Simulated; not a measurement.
# FeCoBaP2, a composed functional: a self-consistent calculation at fixed positions

Program: an electronic-structure code (development build), plane waves with its own PAW datasets. The cell is a crystal's, with a point defect. It was generated, and needn't be a real material.

## Input

Lengths are in Å, energies in eV and positions fractional. Keys for the starting density, mixing and convergence are left out.

```yaml
crystal:
  lattice:
    - [0.004182, 3.922675, 0.040265]
    - [3.928582, 0.004182, -0.037226]
    - [2.02669, 1.898197, -6.190267]
  atoms:
    - { symbol: Fe, position: [0.718087, 0.279717, 0.494469] }
    - { symbol: Co, position: [0.188722, 0.708813, 0.534929] }
    - { symbol: Ba, position: [0.045334, 0.01085, 0.984266] }
    - { symbol: P, position: [0.319763, 0.27129, 0.359892] }
    - { symbol: P, position: [0.621976, 0.650783, 0.682295] }
kpoints:
  mp_grid: { grid: [5, 5, 3], shift: [0.5, 0.5, 0.0] }
magnetization:
  spin_polarized: false
scf:
  occupations: { method: fermi_dirac }
  lower_state_search: "off"
hamiltonian:
  pseudopotentials: { kind: paw }
  xc:
    exchange: { pbe: { weight: 1.0, kappa: 0.685, mu: 0.1845 } }
    correlation: pbe
basis:
  ecutwfc: 420
```

## Result

- Free energy: -16991.1264 eV per cell, -3398.2253 eV per atom (its zero depends on the PAW datasets)
- Energy extrapolated to zero smearing: -16991.0660 eV per cell
- Valence electrons: 53
- k-points at the start of the run: 38
- Spin: not polarised

Electrons near each atom are the smooth valence density's integral over a sphere (radii in Å: Fe 1.40, Co 1.39, Ba 1.40, P 1.39). The spheres may overlap, only waves up to 11 Å⁻¹ are summed, and the values aren't ionic charges.

| Atom | Electrons |
|---|---|
| Fe 1 | 16.38 |
| Co 2 | 17.31 |
| Ba 3 | 7.38 |
| P 4 | 5.16 |
| P 5 | 5.08 |

Long-wave Fourier components of the smooth valence density, as its integral over the cell times exp(-iG·r), in electrons:

| h k l | d, Å | Re | Im |
|---|---|---|---|
| 0 0 1 | 6.190 | -26.8 | 4.23 |
| 0 1 1 | 3.765 | 4.18 | -1.46 |
| 1 0 0 | 3.761 | 4.26 | -2.28 |
| 0 1 0 | 3.724 | -3.11 | 0.06 |
| 1 0 1 | 3.717 | 3.40 | 0.26 |
| 0 0 2 | 3.095 | 24.9 | -3.45 |
| 1 0 -1 | 2.873 | 0.74 | -1.05 |
| 0 1 2 | 2.873 | 7.13 | 1.36 |
| 0 1 -1 | 2.818 | 13.8 | 0.57 |
| 1 0 2 | 2.814 | 2.30 | -2.09 |
| 1 1 1 | 2.779 | -16.3 | -5.38 |
| 1 -1 0 | 2.772 | -16.4 | -6.55 |
| 1 -1 -1 | 2.557 | 22.2 | 6.75 |
| 1 1 0 | 2.536 | 20.6 | 5.74 |

This state isn't known to be the ground state.
